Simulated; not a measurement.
# S4Ba2Cr2, LDA +U: a self-consistent calculation at fixed positions

Program: an electronic-structure code (development build), plane waves with its own PAW datasets. The cell is a known structure type with other elements put in, at an estimated volume. It was generated, and needn't be a real material.

## Input

Lengths are in Å, energies in eV and positions fractional. Keys for the starting density, mixing and convergence are left out.

```yaml
crystal:
  lattice:
    - [4.481515, 0.0, 0.0]
    - [0.0, 4.481515, 0.0]
    - [0.0, 0.0, 8.996414]
  atoms:
    - { symbol: S, position: [0.75, 0.25, 0.5], spin: 0.6 }
    - { symbol: S, position: [0.25, 0.75, 0.5], spin: 0.6 }
    - { symbol: S, position: [0.25, 0.25, 0.1528], spin: 0.6 }
    - { symbol: S, position: [0.75, 0.75, 0.8472], spin: 0.6 }
    - { symbol: Ba, position: [0.25, 0.25, 0.8048], spin: 0.6 }
    - { symbol: Ba, position: [0.75, 0.75, 0.1952], spin: 0.6 }
    - { symbol: Cr, position: [0.25, 0.25, 0.4135], spin: -0.22 }
    - { symbol: Cr, position: [0.75, 0.75, 0.5865], spin: 0.22 }
kpoints:
  mp_grid: { grid: [4, 4, 2], shift: [0.0, 0.0, 0.5] }
magnetization:
  spin_polarized: true
scf:
  occupations: { method: cold, width: 0.0148 }
hamiltonian:
  pseudopotentials: { kind: paw }
  xc: lda
  hubbard:
    projectors: all-electron-ortho-atomic
    sites:
      - { species: Cr, l: d, u_eff: 1.98 }
      - { species: S, l: p, u_eff: 0.0 }
    v: [{ species: [Cr, S], l: [d, p], v: 1.32, r_cut: 2.814 }]
basis:
  ecutwfc: 420
```

## Result

- Free energy: -21693.0842 eV per cell, -2711.6355 eV per atom (its zero depends on the PAW datasets)
- Energy extrapolated to zero smearing: -21693.0842 eV per cell
- Valence electrons: 72
- k-points at the start of the run: 6
- Spin: collinear
- Total spin moment of the cell: about 0.0 μB

Electrons near each atom are the smooth valence density's integral over a sphere (radii in Å: S 1.32, Ba 1.40, Cr 1.40). The spheres may overlap, only waves up to 11 Å⁻¹ are summed, and the values aren't ionic charges. The spin moments are the program's own, from other spheres that don't overlap.

| Atom | Electrons | Spin moment, μB |
|---|---|---|
| S 1 | 5.55 | 0.00 |
| S 2 | 5.55 | 0.00 |
| S 3 | 5.36 | -0.05 |
| S 4 | 5.36 | 0.05 |
| Ba 5 | 7.36 | 0.00 |
| Ba 6 | 7.36 | 0.00 |
| Cr 7 | 13.57 | -2.93 |
| Cr 8 | 13.57 | 2.93 |

Long-wave Fourier components of the smooth valence density, as its integral over the cell times exp(-iG·r), in electrons:

| h k l | d, Å | Re | Im |
|---|---|---|---|
| 0 0 1 | 8.996 | -21.5 | 0.00 |
| 0 0 2 | 4.498 | 7.02 | 0.00 |
| 0 1 1 | 4.011 | -7.95 | 0.00 |
| 0 1 -1 | 4.011 | 7.95 | 0.00 |
| 1 0 1 | 4.011 | -7.95 | 0.00 |
| 1 0 -1 | 4.011 | 7.95 | 0.00 |
| 0 1 2 | 3.175 | 16.5 | 0.00 |
| 0 1 -2 | 3.175 | -16.5 | 0.00 |
| 1 0 2 | 3.175 | 16.5 | 0.00 |
| 1 0 -2 | 3.175 | -16.5 | 0.00 |
| 1 1 0 | 3.169 | -27.1 | 0.00 |
| 1 -1 0 | 3.169 | 27.1 | 0.00 |
| 0 0 3 | 2.999 | -15.2 | 0.00 |
| 1 1 1 | 2.989 | 5.50 | 0.00 |

This state isn't known to be the ground state.
